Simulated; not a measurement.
# Co2B6V2, PBE: a self-consistent calculation at fixed positions

Program: an electronic-structure code (development build), plane waves with its own PAW datasets. The cell is strained, with displaced atoms. It was generated, and needn't be a real material.

## Input

Lengths are in Å, energies in eV and positions fractional. Keys for the starting density, mixing and convergence are left out.

```yaml
crystal:
  lattice:
    - [3.051629, 0.037063, 0.063288]
    - [1.418832, -9.058036, 0.053994]
    - [-0.062039, 0.00759, -3.05955]
  atoms:
    - { symbol: Co, position: [0.253694, 0.58004, 0.729959] }
    - { symbol: Co, position: [0.792508, 0.402429, 0.185959] }
    - { symbol: B, position: [0.673967, 0.694159, 0.734749] }
    - { symbol: B, position: [0.32101, 0.297045, 0.250291] }
    - { symbol: V, position: [0.990847, 0.137619, 0.706628] }
    - { symbol: V, position: [0.083736, 0.858983, 0.255982] }
    - { symbol: B, position: [0.302887, 0.352185, 0.782715] }
    - { symbol: B, position: [0.64709, 0.647519, 0.274088] }
    - { symbol: B, position: [0.495453, 0.955225, 0.750934] }
    - { symbol: B, position: [0.485756, 0.054185, 0.291972] }
kpoints:
  mp_grid: { grid: [6, 2, 6], shift: [0.0, 0.5, 0.5] }
magnetization:
  spin_polarized: false
scf:
  occupations: { method: fermi_dirac, width: 0.0265 }
  lower_state_search: "off"
hamiltonian:
  pseudopotentials: { kind: paw }
  xc: pbe
basis:
  ecutwfc: 420
```

## Result

- Free energy: -17013.8771 eV per cell, -1701.3877 eV per atom (its zero depends on the PAW datasets)
- Energy extrapolated to zero smearing: -17013.8717 eV per cell
- Valence electrons: 78
- k-points at the start of the run: 36
- Spin: not polarised

Electrons near each atom are the smooth valence density's integral over a sphere (radii in Å: Co 1.39, B 1.15, V 1.40). The spheres may overlap, only waves up to 11 Å⁻¹ are summed, and the values aren't ionic charges.

| Atom | Electrons |
|---|---|
| Co 1 | 17.74 |
| Co 2 | 17.83 |
| B 3 | 3.87 |
| B 4 | 3.95 |
| V 5 | 12.70 |
| V 6 | 12.44 |
| B 7 | 3.62 |
| B 8 | 3.56 |
| B 9 | 3.27 |
| B 10 | 3.32 |

Long-wave Fourier components of the smooth valence density, as its integral over the cell times exp(-iG·r), in electrons:

| h k l | d, Å | Re | Im |
|---|---|---|---|
| 0 1 0 | 9.075 | -11.8 | -1.58 |
| 0 2 0 | 4.537 | 8.01 | 0.94 |
| 0 0 1 | 3.058 | 0.31 | 0.68 |
| 0 3 0 | 3.025 | -5.07 | 0.02 |
| 1 0 0 | 3.019 | 13.3 | -4.67 |
| 1 1 0 | 2.995 | 18.4 | -4.52 |
| 0 1 -1 | 2.902 | -3.10 | -1.06 |
| 0 1 1 | 2.893 | -6.13 | -4.06 |
| 1 -1 0 | 2.749 | -6.22 | 1.67 |
| 1 2 0 | 2.697 | -15.8 | 0.87 |
| 0 2 -1 | 2.542 | -30.8 | 4.77 |
| 0 2 1 | 2.529 | 32.6 | 10.9 |
| 1 -2 0 | 2.363 | 11.0 | -4.07 |
| 1 3 0 | 2.308 | 10.4 | 2.12 |

This state isn't known to be the ground state.
